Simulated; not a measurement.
# Pb2Br2Au2Cl, r2SCAN: a self-consistent calculation at fixed positions

Program: an electronic-structure code (development build), plane waves with its own PAW datasets. The cell is a crystal's, with a point defect. It was generated, and needn't be a real material.

## Input

Lengths are in Å, energies in eV and positions fractional. Keys for the starting density, mixing and convergence are left out.

```yaml
crystal:
  lattice:
    - [4.346921, 0.039936, 0.044801]
    - [0.039936, 4.857254, -0.164828]
    - [0.081349, -0.299293, 8.777983]
  atoms:
    - { symbol: Pb, position: [0.995598, 0.501552, 0.18978] }
    - { symbol: Pb, position: [0.491629, 0.998659, 0.810685] }
    - { symbol: Br, position: [0.996931, 0.49013, 0.65192] }
    - { symbol: Br, position: [0.493069, 0.995384, 0.34913] }
    - { symbol: Au, position: [0.493654, 0.505548, 0.998377] }
    - { symbol: Au, position: [0.993585, 0.996062, 0.005609] }
    - { symbol: Cl, position: [0.054139, 0.973794, 0.510069] }
kpoints:
  mp_grid: { grid: [4, 4, 2], shift: [0.5, 0.5, 0.5] }
magnetization:
  spin_polarized: false
scf:
  occupations: { method: fermi_dirac, width: 0.0699 }
  lower_state_search: "off"
hamiltonian:
  pseudopotentials: { kind: paw }
  xc: r2scan
basis:
  ecutwfc: 500
```

## Result

- Free energy: -56837.2150 eV per cell, -8119.6021 eV per atom (its zero depends on the PAW datasets)
- Energy extrapolated to zero smearing: -56837.1787 eV per cell
- Valence electrons: 87
- k-points at the start of the run: 16
- Spin: not polarised

Electrons near each atom are the smooth valence density's integral over a sphere (radii in Å: Pb 1.40, Br 1.40, Au 1.40, Cl 1.28). The spheres may overlap, only waves up to 11 Å⁻¹ are summed, and the values aren't ionic charges.

| Atom | Electrons |
|---|---|
| Pb 1 | 11.96 |
| Pb 2 | 11.92 |
| Br 3 | 6.01 |
| Br 4 | 6.04 |
| Au 5 | 17.88 |
| Au 6 | 17.88 |
| Cl 7 | 6.20 |

Long-wave Fourier components of the smooth valence density, as its integral over the cell times exp(-iG·r), in electrons:

| h k l | d, Å | Re | Im |
|---|---|---|---|
| 0 0 1 | 8.761 | 31.3 | 0.01 |
| 0 1 0 | 4.848 | 5.18 | 1.82 |
| 0 0 2 | 4.381 | 17.4 | -1.42 |
| 0 1 -1 | 4.370 | -5.18 | -10.4 |
| 1 0 0 | 4.346 | 4.81 | -2.01 |
| 0 1 1 | 4.125 | -4.37 | 10.5 |
| 1 0 1 | 3.925 | -3.79 | -9.29 |
| 1 0 -1 | 3.862 | -4.93 | 12.2 |
| 0 1 -2 | 3.367 | 4.16 | -15.0 |
| 1 1 0 | 3.266 | 6.28 | -0.95 |
| 1 -1 0 | 3.207 | 5.81 | -1.30 |
| 0 1 2 | 3.145 | 3.48 | 16.3 |
| 1 0 2 | 3.117 | 3.72 | -18.8 |
| 1 1 -1 | 3.091 | 17.8 | 1.57 |

This state isn't known to be the ground state.
